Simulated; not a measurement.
# Fe6Sn2, PBEsol: a self-consistent calculation at fixed positions

Program: an electronic-structure code (development build), plane waves with its own PAW datasets. The cell is strained, with displaced atoms. It was generated, and needn't be a real material.

## Input

Lengths are in Å, energies in eV and positions fractional. Keys for the starting density, mixing and convergence are left out.

```yaml
crystal:
  lattice:
    - [2.743962, 4.808749, 0.000978]
    - [-2.792628, 4.836846, 0.021082]
    - [-0.016062, 0.010176, 4.446892]
  atoms:
    - { symbol: Fe, position: [0.845562, 0.849344, 0.243741], spin: 4, spin_axis: [-0.00361, 0.00229, 0.99999] }
    - { symbol: Fe, position: [0.140972, 0.700007, 0.759596], spin: -4, spin_axis: [-0.00361, 0.00229, 0.99999] }
    - { symbol: Fe, position: [0.305839, 0.842974, 0.250466], spin: 4, spin_axis: [-0.00361, 0.00229, 0.99999] }
    - { symbol: Fe, position: [0.158496, 0.146861, 0.759249], spin: -4, spin_axis: [-0.00361, 0.00229, 0.99999] }
    - { symbol: Fe, position: [0.844989, 0.296258, 0.239534], spin: 4, spin_axis: [-0.00361, 0.00229, 0.99999] }
    - { symbol: Fe, position: [0.704572, 0.144645, 0.758402], spin: -4, spin_axis: [-0.00361, 0.00229, 0.99999] }
    - { symbol: Sn, position: [0.331252, 0.320081, 0.253644] }
    - { symbol: Sn, position: [0.678131, 0.668852, 0.751311] }
kpoints:
  mp_grid: { grid: [4, 4, 4], shift: [0.0, 0.5, 0.0] }
magnetization:
  noncollinear: true
  spin_orbit: false
scf:
  occupations: { method: fermi_dirac }
hamiltonian:
  pseudopotentials: { kind: paw }
  xc: pbesol
basis:
  ecutwfc: 420
```

## Result

- Free energy: -38591.7790 eV per cell, -4823.9724 eV per atom (its zero depends on the PAW datasets)
- Energy extrapolated to zero smearing: -38591.6890 eV per cell
- Valence electrons: 124
- k-points at the start of the run: 32
- Spin: spinor wavefunctions
- Total spin moment of the cell: about (0.1, 0.0, -14.4) μB

Electrons near each atom are the smooth valence density's integral over a sphere (radii in Å: Fe 1.40, Sn 1.40). The spheres may overlap, only waves up to 11 Å⁻¹ are summed, and the values aren't ionic charges. The spin moments are the program's own, under a smooth weight round each atom that overlaps its neighbours', so an atom can show some of a neighbour's spin and they needn't add up to the total.

| Atom | Electrons | Spin moment (x, y, z), μB |
|---|---|---|
| Fe 1 | 15.70 | 0.01, -0.01, -2.32 |
| Fe 2 | 15.66 | 0.01, -0.01, -2.35 |
| Fe 3 | 15.62 | 0.01, -0.01, -2.37 |
| Fe 4 | 15.65 | 0.01, -0.01, -2.32 |
| Fe 5 | 15.64 | 0.01, -0.01, -2.35 |
| Fe 6 | 15.68 | 0.01, -0.01, -2.36 |
| Sn 7 | 12.42 | 0.00, 0.00, 0.06 |
| Sn 8 | 12.43 | 0.00, 0.00, 0.05 |

Long-wave Fourier components of the smooth valence density, as the integral over the cell of the density times exp(-iG·r), in electrons:

| h k l | d, Å | Re | Im |
|---|---|---|---|
| 0 1 0 | 4.823 | 14.4 | 0.38 |
| 1 1 0 | 4.823 | 10.5 | 0.95 |
| 1 0 0 | 4.781 | 13.2 | 1.12 |
| 0 0 1 | 4.447 | 3.56 | -0.02 |
| 0 1 1 | 3.283 | 0.92 | -0.37 |
| 1 1 1 | 3.276 | -0.91 | -1.05 |
| 1 0 -1 | 3.263 | 0.65 | -1.02 |
| 1 1 -1 | 3.262 | 2.77 | 1.26 |
| 0 1 -1 | 3.255 | 0.39 | -0.69 |
| 1 0 1 | 3.250 | 2.27 | 2.58 |
| 1 2 0 | 2.792 | -4.62 | -0.04 |
| 1 -1 0 | 2.768 | -4.28 | -0.69 |
| 2 1 0 | 2.768 | -5.12 | 2.67 |
| 0 2 0 | 2.411 | -35.8 | -1.53 |

This state isn't known to be the ground state.
